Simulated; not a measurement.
# Pb2Rh3S2, a composed functional: a self-consistent calculation at fixed positions

Program: an electronic-structure code (development build), plane waves with its own PAW datasets. The cell is a known structure type with other elements put in, then strained and with its atoms displaced. It was generated, and needn't be a real material.

## Input

Lengths are in Å, energies in eV and positions fractional. Keys for the starting density, mixing and convergence are left out.

```yaml
crystal:
  lattice:
    - [2.74484, -1.591456, -4.679612]
    - [0.00111, 3.105791, -4.651662]
    - [2.827993, 1.640746, 4.713105]
  atoms:
    - { symbol: Pb, position: [0.008131, 0.988724, 0.996169] }
    - { symbol: Pb, position: [0.517154, 0.491054, 0.504529] }
    - { symbol: Rh, position: [0.476713, 0.007793, 0.490898] }
    - { symbol: Rh, position: [0.965412, 0.521394, 0.500992] }
    - { symbol: Rh, position: [0.986149, 0.024143, 0.502563] }
    - { symbol: S, position: [0.256475, 0.298296, 0.864293] }
    - { symbol: S, position: [0.728805, 0.698073, 0.146995] }
kpoints:
  mp_grid: { grid: [2, 3, 2], shift: [0, 0, 0] }
magnetization:
  spin_polarized: false
scf:
  occupations: { method: fermi_dirac }
hamiltonian:
  pseudopotentials: { kind: paw }
  xc: { preset: r2scan0, exx: 0.279 }
basis:
  ecutwfc: 500
```

## Result

The hybrid ran on the mesh above. Its free energy and density were then corrected to a 4×4×4 mesh, by adding the change that an r2SCAN run showed between the two meshes.

- Free energy: -44890.7963 eV per cell, -6412.9709 eV per atom (its zero depends on the PAW datasets)
- Valence electrons: 91
- k-points at the start of the run: 8
- Spin: not polarised

Electrons near each atom are the smooth valence density's integral over a sphere (radii in Å: Pb 1.40, Rh 1.40, S 1.32). The spheres may overlap, only waves up to 11 Å⁻¹ are summed, and the values aren't ionic charges.

| Atom | Electrons |
|---|---|
| Pb 1 | 12.07 |
| Pb 2 | 12.14 |
| Rh 3 | 16.54 |
| Rh 4 | 16.76 |
| Rh 5 | 16.72 |
| S 6 | 5.62 |
| S 7 | 5.65 |

Long-wave Fourier components of the smooth valence density, as its integral over the cell times exp(-iG·r), in electrons:

| h k l | d, Å | Re | Im |
|---|---|---|---|
| 1 1 -1 | 4.681 | 11.5 | 2.47 |
| 0 0 1 | 4.600 | -36.2 | -0.13 |
| 1 0 0 | 4.509 | 12.8 | 2.70 |
| 0 1 0 | 4.450 | 11.1 | -0.79 |
| 1 0 -1 | 3.951 | 0.18 | -5.01 |
| 1 1 0 | 3.947 | -0.75 | -3.86 |
| 0 1 -1 | 3.942 | -0.86 | 2.38 |
| 1 1 -2 | 2.868 | 6.56 | -0.96 |
| 2 1 -1 | 2.825 | 7.88 | 0.13 |
| 1 2 -1 | 2.793 | 8.31 | 3.58 |
| 1 0 1 | 2.786 | 6.86 | -1.91 |
| 0 1 1 | 2.761 | 6.02 | 0.96 |
| 1 -1 0 | 2.720 | 8.07 | -4.75 |
| 2 1 -2 | 2.433 | 11.7 | -0.50 |

This state isn't known to be the ground state.
